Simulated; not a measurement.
# Ta2S4Sn2, r2SCAN with spin-orbit coupling: a self-consistent calculation at fixed positions

Program: an electronic-structure code (development build), plane waves with its own PAW datasets. The cell matches entry 1537225 of the Crystallography Open Database, at 0.989 times its volume per atom.

## Input

Lengths are in Å, energies in eV and positions fractional. Keys for the starting density, mixing and convergence are left out.

```yaml
crystal:
  lattice:
    - [1.646361, 2.851577, 0.0]
    - [-1.646361, 2.851577, 0.0]
    - [0.0, 0.0, 17.366054]
  atoms:
    - { symbol: Ta, position: [0.3333, 0.3334, 0.25] }
    - { symbol: Ta, position: [0.6666, 0.6667, 0.75] }
    - { symbol: S, position: [0.0, 0.0, 0.1606] }
    - { symbol: S, position: [0.0, 0.0, 0.6606] }
    - { symbol: S, position: [0.0, 0.0, 0.3394] }
    - { symbol: S, position: [0.0, 0.0, 0.8394] }
    - { symbol: Sn, position: [0.0, 0.0, 0.0] }
    - { symbol: Sn, position: [0.0, 0.0, 0.5] }
kpoints:
  mp_grid: { grid: [6, 6, 1], shift: [0.0, 0.0, 0.5] }
magnetization:
  noncollinear: true
  spin_orbit: true
scf:
  occupations: { method: fermi_dirac, width: 0.1423 }
hamiltonian:
  pseudopotentials: { kind: paw_fr }
  xc: r2scan
basis:
  ecutwfc: 500
```

## Result

- Free energy: -35527.4429 eV per cell, -4440.9304 eV per atom (its zero depends on the PAW datasets)
- Energy extrapolated to zero smearing: -35527.3550 eV per cell
- Valence electrons: 78
- k-points at the start of the run: 13
- Spin: spinor wavefunctions, with every site's spin moment under 0.01 μB

Electrons near each atom are the smooth valence density's integral over a sphere (radii in Å: Ta 1.40, S 1.32, Sn 1.40). The spheres may overlap, only waves up to 11 Å⁻¹ are summed, and the values aren't ionic charges.

| Atom | Electrons |
|---|---|
| Ta 1 | 11.43 |
| Ta 2 | 11.43 |
| S 3 | 5.60 |
| S 4 | 5.60 |
| S 5 | 5.60 |
| S 6 | 5.60 |
| Sn 7 | 12.10 |
| Sn 8 | 12.10 |

Long-wave Fourier components of the smooth valence density, as its integral over the cell times exp(-iG·r), in electrons:

| h k l | d, Å | Re | Im |
|---|---|---|---|
| 0 0 2 | 8.683 | -7.30 | 0.00 |
| 0 0 4 | 4.341 | 28.9 | 0.00 |
| 0 0 6 | 2.894 | 13.1 | 0.00 |
| 0 1 0 | 2.852 | 18.9 | 0.00 |
| 1 0 0 | 2.852 | 18.9 | 0.00 |
| 1 1 0 | 2.852 | 18.9 | 0.00 |
| 0 1 1 | 2.814 | -10.5 | 0.00 |
| 0 1 -1 | 2.814 | 10.5 | 0.00 |
| 1 0 1 | 2.814 | -10.5 | 0.00 |
| 1 0 -1 | 2.814 | 10.5 | 0.00 |
| 1 1 1 | 2.814 | 10.5 | 0.00 |
| 1 1 -1 | 2.814 | -10.5 | 0.00 |
| 0 1 2 | 2.709 | 16.8 | 0.00 |
| 0 1 -2 | 2.709 | 16.8 | 0.00 |

This state isn't known to be the ground state.
